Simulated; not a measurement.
# Ni4Si2O8, PBEsol: a self-consistent calculation at fixed positions

Program: an electronic-structure code (development build), plane waves with its own PAW datasets. The cell is strained, with displaced atoms. It was generated, and needn't be a real material.

## Input

Lengths are in Å, energies in eV and positions fractional. Keys for the starting density, mixing and convergence are left out.

```yaml
crystal:
  lattice:
    - [0.086774, 3.993496, 4.014477]
    - [4.01823, 0.081091, 4.020159]
    - [4.090622, 4.071571, 0.008699]
  atoms:
    - { symbol: Ni, position: [0.632302, 0.619685, 0.608851] }
    - { symbol: Ni, position: [0.097867, 0.632557, 0.637276] }
    - { symbol: Ni, position: [0.619514, 0.619084, 0.126411] }
    - { symbol: Ni, position: [0.637491, 0.110693, 0.624587] }
    - { symbol: Si, position: [0.998915, 0.006796, 0.002633] }
    - { symbol: Si, position: [0.232566, 0.26819, 0.256402] }
    - { symbol: O, position: [0.359696, 0.34939, 0.395504] }
    - { symbol: O, position: [0.365694, 0.897181, 0.87061] }
    - { symbol: O, position: [0.403322, 0.335807, 0.887184] }
    - { symbol: O, position: [0.887019, 0.343139, 0.898659] }
    - { symbol: O, position: [0.877651, 0.380056, 0.363217] }
    - { symbol: O, position: [0.886148, 0.885082, 0.872264] }
    - { symbol: O, position: [0.378654, 0.890685, 0.362921] }
    - { symbol: O, position: [0.901495, 0.860365, 0.365853] }
kpoints:
  mp_grid: { grid: [4, 4, 4], shift: [0.5, 0.5, 0.0] }
magnetization:
  spin_polarized: false
scf:
  occupations: { method: fermi_dirac }
  lower_state_search: "off"
hamiltonian:
  pseudopotentials: { kind: paw }
  xc: pbesol
basis:
  ecutwfc: 420
```

## Result

- Free energy: -28947.1864 eV per cell, -2067.6562 eV per atom (its zero depends on the PAW datasets)
- Energy extrapolated to zero smearing: -28946.8777 eV per cell
- Valence electrons: 128
- k-points at the start of the run: 32
- Spin: not polarised

Electrons near each atom are the smooth valence density's integral over a sphere (radii in Å: Ni 1.38, Si 1.40, O 0.95). The spheres may overlap, only waves up to 11 Å⁻¹ are summed, and the values aren't ionic charges.

| Atom | Electrons |
|---|---|
| Ni 1 | 17.86 |
| Ni 2 | 18.00 |
| Ni 3 | 17.87 |
| Ni 4 | 18.14 |
| Si 5 | 6.83 |
| Si 6 | 6.36 |
| O 7 | 5.80 |
| O 8 | 5.79 |
| O 9 | 5.72 |
| O 10 | 5.90 |
| O 11 | 5.85 |
| O 12 | 5.77 |
| O 13 | 5.74 |
| O 14 | 5.80 |

Long-wave Fourier components of the smooth valence density, as its integral over the cell times exp(-iG·r), in electrons:

| h k l | d, Å | Re | Im |
|---|---|---|---|
| 1 1 1 | 4.692 | -18.9 | -19.9 |
| 0 0 1 | 4.679 | -19.5 | 18.6 |
| 0 1 0 | 4.567 | -16.4 | 17.9 |
| 1 0 0 | 4.559 | -16.0 | 21.9 |
| 1 1 0 | 4.013 | -2.36 | -0.31 |
| 0 1 1 | 4.009 | 0.55 | 0.38 |
| 1 0 1 | 3.990 | -1.89 | 0.03 |
| 1 1 2 | 2.886 | 1.79 | -3.24 |
| 1 2 1 | 2.841 | 1.73 | -2.04 |
| 1 0 -1 | 2.831 | 1.74 | -4.55 |
| 2 1 1 | 2.830 | 1.71 | -5.49 |
| 0 1 -1 | 2.828 | 1.84 | -4.89 |
| 1 -1 0 | 2.773 | 1.57 | -4.66 |
| 1 2 2 | 2.446 | 21.4 | -13.1 |

This state isn't known to be the ground state.
